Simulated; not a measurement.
# K4PbO2, PBE: a self-consistent calculation at fixed positions

Program: an electronic-structure code (development build), plane waves with its own PAW datasets. The cell is a known structure type with other elements put in, then strained and with its atoms displaced. It was generated, and needn't be a real material.

## Input

Lengths are in Å, energies in eV and positions fractional. Keys for the starting density, mixing and convergence are left out.

```yaml
crystal:
  lattice:
    - [2.799254, 4.986147, 0.009466]
    - [-2.770134, 4.969334, -0.033405]
    - [0.058273, -3.340406, 9.006787]
  atoms:
    - { symbol: K, position: [0.362477, 0.430192, 0.177907] }
    - { symbol: K, position: [0.618781, 0.607314, 0.823788] }
    - { symbol: Pb, position: [0.03607, 0.015468, 0.011432] }
    - { symbol: O, position: [0.074735, 0.081793, 0.263467] }
    - { symbol: O, position: [0.890475, 0.941575, 0.740668] }
    - { symbol: K, position: [0.221852, 0.226934, 0.623381] }
    - { symbol: K, position: [0.826408, 0.785695, 0.392794] }
kpoints:
  mp_grid: { grid: [4, 4, 2], shift: [0.5, 0.5, 0.5] }
magnetization:
  spin_polarized: false
scf:
  occupations: { method: fermi_dirac }
  lower_state_search: "off"
hamiltonian:
  pseudopotentials: { kind: paw }
  xc: pbe
basis:
  ecutwfc: 420
```

## Result

- Free energy: -19191.1438 eV per cell, -2741.5920 eV per atom (its zero depends on the PAW datasets)
- Energy extrapolated to zero smearing: -19191.0830 eV per cell
- Valence electrons: 62
- k-points at the start of the run: 16
- Spin: not polarised

Electrons near each atom are the smooth valence density's integral over a sphere (radii in Å: K 1.40, Pb 1.40, O 0.95). The spheres may overlap, only waves up to 11 Å⁻¹ are summed, and the values aren't ionic charges.

| Atom | Electrons |
|---|---|
| K 1 | 7.83 |
| K 2 | 7.82 |
| Pb 3 | 11.95 |
| O 4 | 5.43 |
| O 5 | 5.40 |
| K 6 | 7.80 |
| K 7 | 7.80 |

Long-wave Fourier components of the smooth valence density, as its integral over the cell times exp(-iG·r), in electrons:

| h k l | d, Å | Re | Im |
|---|---|---|---|
| 0 0 1 | 8.998 | 7.13 | -0.31 |
| 1 1 -1 | 4.899 | 13.3 | -2.30 |
| 1 0 0 | 4.804 | 14.7 | -2.54 |
| 0 1 0 | 4.758 | 11.8 | -0.50 |
| 1 1 0 | 4.663 | 7.04 | -1.07 |
| 0 1 -1 | 4.585 | 5.06 | -0.78 |
| 1 0 -1 | 4.567 | 8.55 | 0.47 |
| 0 0 2 | 4.499 | -7.22 | -1.27 |
| 1 1 -2 | 4.015 | -4.09 | -2.11 |
| 1 0 1 | 3.971 | -4.62 | -5.04 |
| 0 1 1 | 3.908 | -0.18 | -0.38 |
| 1 1 1 | 3.651 | 21.5 | -7.15 |
| 0 1 -2 | 3.635 | 21.5 | 0.41 |
| 1 0 -2 | 3.598 | 22.4 | -1.81 |

This state isn't known to be the ground state.
